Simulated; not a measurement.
# Eu2Co3IrAl18, r2SCAN: a self-consistent calculation at fixed positions

Program: an electronic-structure code (development build), plane waves with its own PAW datasets. The cell is a crystal's, with a point defect. It was generated, and needn't be a real material.

## Input

Lengths are in Å, energies in eV and positions fractional. Keys for the starting density, mixing and convergence are left out.

```yaml
crystal:
  lattice:
    - [7.87239, 0.108026, 0.139925]
    - [-3.842642, 6.901169, -0.039311]
    - [0.138697, 0.035083, 7.809021]
  atoms:
    - { symbol: Eu, position: [0.00042, 0.984292, 0.991025], spin: 7.0 }
    - { symbol: Eu, position: [0.006074, 0.007245, 0.492578], spin: 7.0 }
    - { symbol: Co, position: [0.328806, 0.666517, 0.008697], spin: 3.0 }
    - { symbol: Co, position: [0.332121, 0.664808, 0.500107], spin: 3.0 }
    - { symbol: Ir, position: [0.66997, 0.338787, 0.995418], spin: 1.0 }
    - { symbol: Co, position: [0.664824, 0.34208, 0.500344], spin: 3.0 }
    - { symbol: Al, position: [0.507071, 0.006425, 0.999447] }
    - { symbol: Al, position: [0.502559, 0.992714, 0.517356] }
    - { symbol: Al, position: [0.495502, 0.497838, 0.996177] }
    - { symbol: Al, position: [0.490478, 0.493986, 0.49293] }
    - { symbol: Al, position: [0.000356, 0.491778, 0.989354] }
    - { symbol: Al, position: [0.001167, 0.494141, 0.502276] }
    - { symbol: Al, position: [0.217071, 0.438698, 0.237291] }
    - { symbol: Al, position: [0.203917, 0.405402, 0.752901] }
    - { symbol: Al, position: [0.779416, 0.203057, 0.246549] }
    - { symbol: Al, position: [0.771473, 0.215803, 0.737632] }
    - { symbol: Al, position: [0.580979, 0.786071, 0.245576] }
    - { symbol: Al, position: [0.601107, 0.794891, 0.750432] }
    - { symbol: Al, position: [0.779404, 0.572462, 0.259014] }
    - { symbol: Al, position: [0.782448, 0.56555, 0.765203] }
    - { symbol: Al, position: [0.210204, 0.789792, 0.244829] }
    - { symbol: Al, position: [0.200472, 0.778361, 0.74423] }
    - { symbol: Al, position: [0.423708, 0.207843, 0.241952] }
    - { symbol: Al, position: [0.416694, 0.203799, 0.746605] }
kpoints:
  mp_grid: { grid: [3, 3, 3], shift: [0.0, 0.5, 0.0] }
magnetization:
  spin_polarized: true
scf:
  occupations: { method: gaussian, width: 0.2518 }
hamiltonian:
  pseudopotentials: { kind: paw }
  xc: r2scan
basis:
  ecutwfc: 500
```

## Result

- Free energy: -54640.4325 eV per cell, -2276.6847 eV per atom (its zero depends on the PAW datasets)
- Energy extrapolated to zero smearing: -54640.3589 eV per cell
- Valence electrons: 156
- k-points at the start of the run: 14
- Spin: collinear
- Total spin moment of the cell: about 14.0 μB

Electrons near each atom are the smooth valence density's integral over a sphere (radii in Å: Eu 1.40, Co 1.39, Ir 1.40, Al 1.40). The spheres may overlap, only waves up to 11 Å⁻¹ are summed, and the values aren't ionic charges. The spin moments are the program's own, from other spheres that don't overlap.

| Atom | Electrons | Spin moment, μB |
|---|---|---|
| Eu 1 | 14.77 | 6.89 |
| Eu 2 | 14.75 | 6.91 |
| Co 3 | 17.22 | -0.01 |
| Co 4 | 17.19 | -0.01 |
| Ir 5 | 16.74 | 0.00 |
| Co 6 | 17.24 | 0.00 |
| Al 7 | 2.48 | 0.00 |
| Al 8 | 2.31 | 0.00 |
| Al 9 | 2.64 | 0.00 |
| Al 10 | 2.47 | 0.00 |
| Al 11 | 2.55 | 0.00 |
| Al 12 | 2.31 | 0.00 |
| Al 13 | 2.20 | -0.01 |
| Al 14 | 2.09 | -0.01 |
| Al 15 | 2.14 | -0.01 |
| Al 16 | 2.32 | -0.01 |
| Al 17 | 2.14 | -0.01 |
| Al 18 | 2.05 | -0.01 |
| Al 19 | 2.19 | -0.01 |
| Al 20 | 2.37 | -0.01 |
| Al 21 | 2.12 | -0.01 |
| Al 22 | 2.12 | -0.01 |
| Al 23 | 2.20 | -0.01 |
| Al 24 | 2.20 | -0.01 |

Long-wave Fourier components of the smooth valence density, as its integral over the cell times exp(-iG·r), in electrons:

| h k l | d, Å | Re | Im |
|---|---|---|---|
| 0 0 1 | 7.805 | -0.29 | 0.15 |
| 0 1 0 | 6.953 | -11.5 | 1.63 |
| 1 0 0 | 6.927 | -9.62 | -1.11 |
| 1 -1 0 | 6.769 | -9.21 | -1.55 |
| 1 0 1 | 5.274 | -0.11 | 0.15 |
| 0 1 1 | 5.213 | 2.22 | 3.21 |
| 1 -1 1 | 5.182 | 1.03 | -0.21 |
| 0 1 -1 | 5.171 | -0.59 | 2.37 |
| 1 0 -1 | 5.093 | 2.61 | -1.23 |
| 1 -1 -1 | 5.048 | -1.88 | -0.39 |
| 1 1 0 | 4.042 | 75.6 | -0.04 |
| 1 -2 0 | 3.947 | 75.0 | 0.42 |
| 2 -1 0 | 3.933 | 74.9 | 0.23 |
| 0 0 2 | 3.903 | 71.2 | 1.12 |

This state isn't known to be the ground state.
